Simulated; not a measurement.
# Cl4Si2H8C2K2S2Pb8, a composed functional: a self-consistent calculation at fixed positions

Program: an electronic-structure code (development build), plane waves with its own PAW datasets. The cell is a stack of two films. It was generated, and needn't be a real material.

## Input

Lengths are in Å, energies in eV and positions fractional. Keys for the starting density, mixing and convergence are left out.

```yaml
crystal:
  lattice:
    - [10.130225, -0.190565, -0.220586]
    - [-0.415203, -5.63611, 0.036034]
    - [-0.292877, -0.057172, 13.33211]
  atoms:
    - { symbol: Cl, position: [0.763468, 0.888277, 0.261493] }
    - { symbol: Cl, position: [0.081094, 0.973562, 0.24618] }
    - { symbol: Cl, position: [0.582761, 0.379459, 0.25847] }
    - { symbol: Cl, position: [0.254433, 0.491745, 0.246292] }
    - { symbol: Si, position: [0.595688, 0.741264, 0.230151] }
    - { symbol: Si, position: [0.249058, 0.135218, 0.272136] }
    - { symbol: H, position: [0.531968, 0.833262, 0.309357] }
    - { symbol: H, position: [0.319191, 0.059939, 0.194513] }
    - { symbol: C, position: [0.552279, 0.778032, 0.090818] }
    - { symbol: C, position: [0.938007, 0.422238, 0.087424] }
    - { symbol: H, position: [0.595459, 0.739065, 0.02135] }
    - { symbol: H, position: [0.866221, 0.489972, 0.14956] }
    - { symbol: H, position: [0.45548, 0.686128, 0.074994] }
    - { symbol: H, position: [0.021955, 0.511412, 0.097928] }
    - { symbol: H, position: [0.553668, 0.966306, 0.072] }
    - { symbol: H, position: [0.923519, 0.243353, 0.102353] }
    - { symbol: K, position: [0.481351, 0.517245, 0.907294] }
    - { symbol: K, position: [0.324756, 0.573876, 0.59647] }
    - { symbol: S, position: [0.131417, 0.466372, 0.401337] }
    - { symbol: S, position: [0.687646, 0.427129, 0.698561] }
    - { symbol: Pb, position: [0.876833, 0.065793, 0.60444] }
    - { symbol: Pb, position: [0.328944, 0.151636, 0.431727] }
    - { symbol: Pb, position: [0.973416, 0.807998, 0.546905] }
    - { symbol: Pb, position: [0.92577, 0.038249, 0.914618] }
    - { symbol: Pb, position: [0.810703, 0.756401, 0.836789] }
    - { symbol: Pb, position: [0.481625, 0.119761, 0.743511] }
    - { symbol: Pb, position: [0.281663, 0.838977, 0.770911] }
    - { symbol: Pb, position: [0.522659, 0.870384, 0.473028] }
kpoints:
  mp_grid: { grid: [2, 3, 2], shift: [0.0, 0.0, 0.0] }
magnetization:
  spin_polarized: false
scf:
  occupations: { method: methfessel_paxton, width: 0.2598 }
  lower_state_search: "off"
hamiltonian:
  pseudopotentials: { kind: paw }
  xc:
    exchange: { pbe: { weight: 1.0, kappa: 1.133, mu: 0.1213 } }
    correlation: lda
basis:
  ecutwfc: 420
```

## Result

- Free energy: -105728.4282 eV per cell, -3776.0153 eV per atom (its zero depends on the PAW datasets)
- Energy extrapolated to zero smearing: -105728.4325 eV per cell
- Valence electrons: 194
- k-points at the start of the run: 8
- Spin: not polarised

Electrons near each atom are the smooth valence density's integral over a sphere (radii in Å: Cl 1.28, Si 1.40, H 0.66, C 1.06, K 1.40, S 1.32, Pb 1.40). The spheres may overlap, only waves up to 11 Å⁻¹ are summed, and the values aren't ionic charges.

| Atom | Electrons |
|---|---|
| Cl 1 | 6.44 |
| Cl 2 | 6.42 |
| Cl 3 | 6.32 |
| Cl 4 | 6.40 |
| Si 5 | 4.68 |
| Si 6 | 4.83 |
| H 7 | 0.82 |
| H 8 | 0.82 |
| C 9 | 4.53 |
| C 10 | 4.30 |
| H 11 | 0.90 |
| H 12 | 0.76 |
| H 13 | 0.87 |
| H 14 | 1.04 |
| H 15 | 0.87 |
| H 16 | 0.95 |
| K 17 | 7.88 |
| K 18 | 7.94 |
| S 19 | 5.13 |
| S 20 | 5.10 |
| Pb 21 | 12.85 |
| Pb 22 | 12.39 |
| Pb 23 | 12.84 |
| Pb 24 | 12.40 |
| Pb 25 | 12.44 |
| Pb 26 | 12.16 |
| Pb 27 | 12.15 |
| Pb 28 | 12.05 |

Long-wave Fourier components of the smooth valence density, as its integral over the cell times exp(-iG·r), in electrons:

| h k l | d, Å | Re | Im |
|---|---|---|---|
| 0 0 1 | 13.322 | -25.0 | 17.9 |
| 1 0 0 | 10.110 | -10.2 | 0.13 |
| 1 0 -1 | 8.226 | 16.7 | 17.8 |
| 1 0 1 | 7.891 | -6.97 | 19.2 |
| 0 0 2 | 6.661 | -13.9 | 10.1 |
| 1 0 -2 | 5.676 | 6.14 | 13.4 |
| 0 1 0 | 5.643 | 31.4 | 20.7 |
| 1 0 2 | 5.455 | 21.1 | -5.10 |
| 0 1 1 | 5.214 | -25.1 | 15.1 |
| 0 1 -1 | 5.178 | -2.75 | -12.7 |
| 2 0 0 | 5.055 | 14.5 | 33.8 |
| 1 -1 0 | 5.045 | 21.9 | 5.46 |
| 1 1 0 | 4.817 | 2.40 | 12.0 |
| 2 0 -1 | 4.795 | 36.0 | -5.55 |

This state isn't known to be the ground state.
